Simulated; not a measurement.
# K2Cr2S4, r2SCAN: a self-consistent calculation at fixed positions

Program: an electronic-structure code (development build), plane waves with its own PAW datasets. The cell is a known structure type with other elements put in, then strained and with its atoms displaced. It was generated, and needn't be a real material.

## Input

Lengths are in Å, energies in eV and positions fractional. Keys for the starting density, mixing and convergence are left out.

```yaml
crystal:
  lattice:
    - [4.284727, -0.103231, -0.146485]
    - [-0.116164, 4.798859, 0.029152]
    - [-0.32466, 0.057417, 9.807267]
  atoms:
    - { symbol: K, position: [0.227938, 0.711276, 0.315168] }
    - { symbol: K, position: [0.765298, 0.275515, 0.667569] }
    - { symbol: Cr, position: [0.712733, 0.249439, 0.093358] }
    - { symbol: Cr, position: [0.238649, 0.747784, 0.900258] }
    - { symbol: S, position: [0.74793, 0.759963, 0.047724] }
    - { symbol: S, position: [0.236506, 0.225398, 0.953937] }
    - { symbol: S, position: [0.729929, 0.253842, 0.357889] }
    - { symbol: S, position: [0.241372, 0.763198, 0.649634] }
kpoints:
  mp_grid: { grid: [4, 4, 2], shift: [0.0, 0.0, 0.0] }
magnetization:
  spin_polarized: false
scf:
  occupations: { method: fermi_dirac, width: 0.0251 }
  lower_state_search: "off"
hamiltonian:
  pseudopotentials: { kind: paw }
  xc: r2scan
basis:
  ecutwfc: 500
```

## Result

- Free energy: -13476.3653 eV per cell, -1684.5457 eV per atom (its zero depends on the PAW datasets)
- Energy extrapolated to zero smearing: -13476.3479 eV per cell
- Valence electrons: 70
- k-points at the start of the run: 20
- Spin: not polarised

Electrons near each atom are the smooth valence density's integral over a sphere (radii in Å: K 1.40, Cr 1.40, S 1.32). The spheres may overlap, only waves up to 11 Å⁻¹ are summed, and the values aren't ionic charges.

| Atom | Electrons |
|---|---|
| K 1 | 7.84 |
| K 2 | 7.85 |
| Cr 3 | 13.04 |
| Cr 4 | 13.04 |
| S 5 | 5.35 |
| S 6 | 5.38 |
| S 7 | 5.16 |
| S 8 | 5.17 |

Long-wave Fourier components of the smooth valence density, as the integral over the cell of the density times exp(-iG·r), in electrons:

| h k l | d, Å | Re | Im |
|---|---|---|---|
| 0 0 1 | 9.790 | 18.2 | 0.12 |
| 0 0 2 | 4.895 | 4.84 | -0.49 |
| 0 1 0 | 4.795 | -1.62 | -0.10 |
| 0 1 1 | 4.322 | -3.90 | 1.51 |
| 0 1 -1 | 4.290 | 7.40 | -0.27 |
| 1 0 0 | 4.274 | -0.31 | -0.24 |
| 1 0 -1 | 4.016 | -11.2 | -2.98 |
| 1 0 1 | 3.824 | 7.50 | 1.48 |
| 0 1 2 | 3.442 | -15.9 | -2.52 |
| 0 1 -2 | 3.409 | 19.7 | -1.43 |
| 1 0 -2 | 3.332 | -25.8 | -0.68 |
| 1 -1 0 | 3.269 | -30.0 | -3.48 |
| 0 0 3 | 3.263 | 15.3 | 0.94 |
| 1 -1 -1 | 3.155 | -1.96 | -1.52 |

This state isn't known to be the ground state. Spin polarisation was switched off, and a magnetic state may lie much lower.
